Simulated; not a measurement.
# CaLi2C2O6, PBE: a self-consistent calculation at fixed positions

Program: an electronic-structure code (development build), plane waves with its own PAW datasets. The cell is a slab in vacuum. It was generated, and needn't be a real material.

## Input

Lengths are in Å, energies in eV and positions fractional. Keys for the starting density, mixing and convergence are left out.

```yaml
crystal:
  lattice:
    - [4.725549, 0.0, 0.0]
    - [2.408455, 4.168532, 0.0]
    - [0.0, 0.0, 22.98293036]
  atoms:
    - { symbol: Ca, position: [0.900995, 0.91648, 0.45315687] }
    - { symbol: Li, position: [0.855617, 0.95298, 0.60646368] }
    - { symbol: Li, position: [0.527073, 0.59883, 0.54121894] }
    - { symbol: C, position: [0.554608, 0.559006, 0.39503969] }
    - { symbol: C, position: [0.219732, 0.277818, 0.51196601] }
    - { symbol: O, position: [0.700082, 0.300589, 0.39353632] }
    - { symbol: O, position: [0.700952, 0.70335, 0.39727216] }
    - { symbol: O, position: [0.282477, 0.719912, 0.39691009] }
    - { symbol: O, position: [0.069124, 0.537515, 0.51170359] }
    - { symbol: O, position: [0.493231, 0.125936, 0.5100232] }
    - { symbol: O, position: [0.089732, 0.12427, 0.51405675] }
kpoints:
  mp_grid: { grid: [5, 4, 1], shift: [0.5, 0.0, 0.0] }
magnetization:
  spin_polarized: false
scf:
  occupations: { method: fermi_dirac }
hamiltonian:
  pseudopotentials: { kind: paw }
  xc: pbe
basis:
  ecutwfc: 420
```

## Result

- Free energy: -6125.5877 eV per cell, -556.8716 eV per atom (its zero depends on the PAW datasets)
- Energy extrapolated to zero smearing: -6125.5248 eV per cell
- Valence electrons: 60
- k-points at the start of the run: 11
- Spin: not polarised

Electrons near each atom are the smooth valence density's integral over a sphere (radii in Å: Ca 1.40, Li 1.40, C 1.06, O 0.95). The spheres may overlap, only waves up to 11 Å⁻¹ are summed, and the values aren't ionic charges.

| Atom | Electrons |
|---|---|
| Ca 1 | 9.27 |
| Li 2 | 2.22 |
| Li 3 | 2.42 |
| C 4 | 8.21 |
| C 5 | 8.32 |
| O 6 | 6.34 |
| O 7 | 6.07 |
| O 8 | 6.26 |
| O 9 | 6.40 |
| O 10 | 6.32 |
| O 11 | 6.23 |

Long-wave Fourier components of the smooth valence density, as its integral over the cell times exp(-iG·r), in electrons:

| h k l | d, Å | Re | Im |
|---|---|---|---|
| 0 0 1 | 22.983 | -53.7 | -12.1 |
| 0 0 2 | 11.492 | 37.7 | 18.8 |
| 0 0 3 | 7.661 | -18.7 | -17.3 |
| 0 0 4 | 5.746 | 4.14 | 8.40 |
| 0 0 5 | 4.597 | 1.73 | 3.88 |
| 0 1 0 | 4.168 | 1.80 | 2.65 |
| 1 1 0 | 4.130 | 3.83 | 3.82 |
| 0 1 1 | 4.102 | 2.12 | 1.89 |
| 0 1 -1 | 4.102 | -7.13 | -4.25 |
| 1 0 0 | 4.092 | 2.77 | 3.96 |
| 1 1 1 | 4.065 | -3.52 | -9.74 |
| 1 1 -1 | 4.065 | -0.06 | 1.48 |
| 1 0 1 | 4.028 | 0.60 | 0.80 |
| 1 0 -1 | 4.028 | -7.90 | -5.27 |

This state isn't known to be the ground state.
